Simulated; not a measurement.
# Pb2F2Cl2Zn2P2Yb, a composed functional: a self-consistent calculation at fixed positions

Program: an electronic-structure code (development build), plane waves with its own PAW datasets. The cell is a stack of two films. It was generated, and needn't be a real material.

## Input

Lengths are in Å, energies in eV and positions fractional. Keys for the starting density, mixing and convergence are left out.

```yaml
crystal:
  lattice:
    - [6.65848, 0.000674, 0.128185]
    - [-3.330021, -7.739168, -0.105098]
    - [0.110141, 0.030406, 5.346769]
  atoms:
    - { symbol: Pb, position: [0.405783, 0.157258, 0.108955] }
    - { symbol: Pb, position: [0.168485, 0.688494, 0.354993] }
    - { symbol: F, position: [0.559828, 0.929538, 0.245038] }
    - { symbol: F, position: [0.027292, 0.920093, 0.226481] }
    - { symbol: Cl, position: [0.592195, 0.566593, 0.259507] }
    - { symbol: Cl, position: [0.017188, 0.286518, 0.190014] }
    - { symbol: Zn, position: [0.094373, 0.39881, 0.799359] }
    - { symbol: Zn, position: [0.382627, 0.205613, 0.682488] }
    - { symbol: P, position: [0.952517, 0.067946, 0.61412] }
    - { symbol: P, position: [0.575931, 0.549852, 0.780532] }
    - { symbol: Yb, position: [0.952193, 0.745791, 0.830782] }
kpoints:
  mp_grid: { grid: [3, 3, 4], shift: [0.5, 0.5, 0.0] }
magnetization:
  spin_polarized: false
scf:
  occupations: { method: fermi_dirac }
  lower_state_search: standard
hamiltonian:
  pseudopotentials: { kind: paw }
  xc: { exchange: r2scan, correlation: pbesol }
basis:
  ecutwfc: 500
```

## Result

- Free energy: -49667.1823 eV per cell, -4515.1984 eV per atom (its zero depends on the PAW datasets)
- Energy extrapolated to zero smearing: -49667.0590 eV per cell
- Valence electrons: 114
- k-points at the start of the run: 19
- Spin: not polarised

Electrons near each atom are the smooth valence density's integral over a sphere (radii in Å: Pb 1.40, F 0.96, Cl 1.28, Zn 1.40, P 1.39, Yb 1.40). The spheres may overlap, only waves up to 11 Å⁻¹ are summed, and the values aren't ionic charges.

| Atom | Electrons |
|---|---|
| Pb 1 | 11.89 |
| Pb 2 | 11.83 |
| F 3 | 6.64 |
| F 4 | 6.69 |
| Cl 5 | 6.16 |
| Cl 6 | 6.23 |
| Zn 7 | 11.01 |
| Zn 8 | 11.23 |
| P 9 | 4.01 |
| P 10 | 4.34 |
| Yb 11 | 22.09 |

Long-wave Fourier components of the smooth valence density, as its integral over the cell times exp(-iG·r), in electrons:

| h k l | d, Å | Re | Im |
|---|---|---|---|
| 0 1 0 | 7.739 | 0.39 | 8.11 |
| 1 0 0 | 6.114 | 18.8 | -16.5 |
| 1 -1 0 | 6.113 | 8.13 | -25.3 |
| 0 0 1 | 5.343 | 11.6 | 4.01 |
| 0 1 -1 | 4.420 | -1.41 | 12.0 |
| 0 1 1 | 4.375 | 3.21 | -13.4 |
| 1 -1 1 | 4.107 | 16.7 | 3.01 |
| 1 0 1 | 4.089 | 3.16 | 20.8 |
| 1 1 0 | 4.077 | -21.5 | 24.5 |
| 1 -2 0 | 4.077 | -11.4 | -8.45 |
| 1 0 -1 | 3.961 | 7.52 | -12.9 |
| 1 -1 -1 | 3.944 | -7.29 | -21.1 |
| 0 2 0 | 3.869 | -24.0 | -7.00 |
| 2 -1 0 | 3.327 | -3.91 | 10.6 |

This state isn't known to be the ground state.
